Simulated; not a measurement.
# NaO2Fe, HSE06: a self-consistent calculation at fixed positions

Program: an electronic-structure code (development build), plane waves with its own PAW datasets. The cell is a known structure type with other elements put in, at an estimated volume. It was generated, and needn't be a real material.

## Input

Lengths are in Å, energies in eV and positions fractional. Keys for the starting density, mixing and convergence are left out.

```yaml
crystal:
  lattice:
    - [3.053705, 0.0, 0.0]
    - [-1.526853, 2.644589, 0.0]
    - [0.0, -1.763056, 5.10331]
  atoms:
    - { symbol: Na, position: [0.0, 0.0, 0.0], spin: 0.0 }
    - { symbol: O, position: [0.234, 0.468, 0.702], spin: 0.0 }
    - { symbol: O, position: [0.766, 0.532, 0.298], spin: 0.0 }
    - { symbol: Fe, position: [0.5, 0.0, 0.5], spin: 4.0 }
kpoints:
  mp_grid: { grid: [7, 7, 4], shift: [0, 0, 0] }
magnetization:
  spin_polarized: true
scf:
  occupations: { method: fermi_dirac }
hamiltonian:
  pseudopotentials: { kind: paw }
  xc: hse06
basis:
  ecutwfc: 420
```

## Result

- Free energy: -7101.8664 eV per cell, -1775.4666 eV per atom (its zero depends on the PAW datasets)
- Energy extrapolated to zero smearing: -7101.8664 eV per cell
- Valence electrons: 37
- k-points at the start of the run: 60
- Spin: collinear
- Total spin moment of the cell: about 5.0 μB

Electrons near each atom are the smooth valence density's integral over a sphere (radii in Å: Na 1.40, O 0.95, Fe 1.40). The spheres may overlap, only waves up to 11 Å⁻¹ are summed, and the values aren't ionic charges. The spin moments are the program's own, from other spheres that don't overlap.

| Atom | Electrons | Spin moment, μB |
|---|---|---|
| Na 1 | 8.61 | 0.00 |
| O 2 | 5.77 | 0.32 |
| O 3 | 5.77 | 0.32 |
| Fe 4 | 15.69 | 4.06 |

Long-wave Fourier components of the smooth valence density, as its integral over the cell times exp(-iG·r), in electrons:

| h k l | d, Å | Re | Im |
|---|---|---|---|
| 0 0 1 | 5.103 | -9.14 | 0.00 |
| 0 1 -1 | 2.606 | -3.12 | 0.00 |
| 1 -1 0 | 2.606 | -3.12 | 0.00 |
| 1 0 0 | 2.606 | -3.12 | 0.00 |
| 0 0 2 | 2.552 | 9.68 | 0.00 |
| 0 1 0 | 2.500 | 8.34 | 0.00 |
| 1 -1 1 | 2.500 | 8.34 | 0.00 |
| 1 0 -1 | 2.500 | 8.34 | 0.00 |
| 1 -1 -1 | 2.176 | 20.9 | 0.00 |
| 0 1 -2 | 2.176 | 20.9 | 0.00 |
| 1 0 1 | 2.176 | 20.9 | 0.00 |
| 0 1 1 | 2.001 | -0.10 | 0.00 |
| 1 -1 2 | 2.001 | -0.10 | 0.00 |
| 1 0 -2 | 2.001 | -0.10 | 0.00 |

This state isn't known to be the ground state. A hybrid can settle in a wrong state on a partly filled d or f shell, so these values are doubtful.
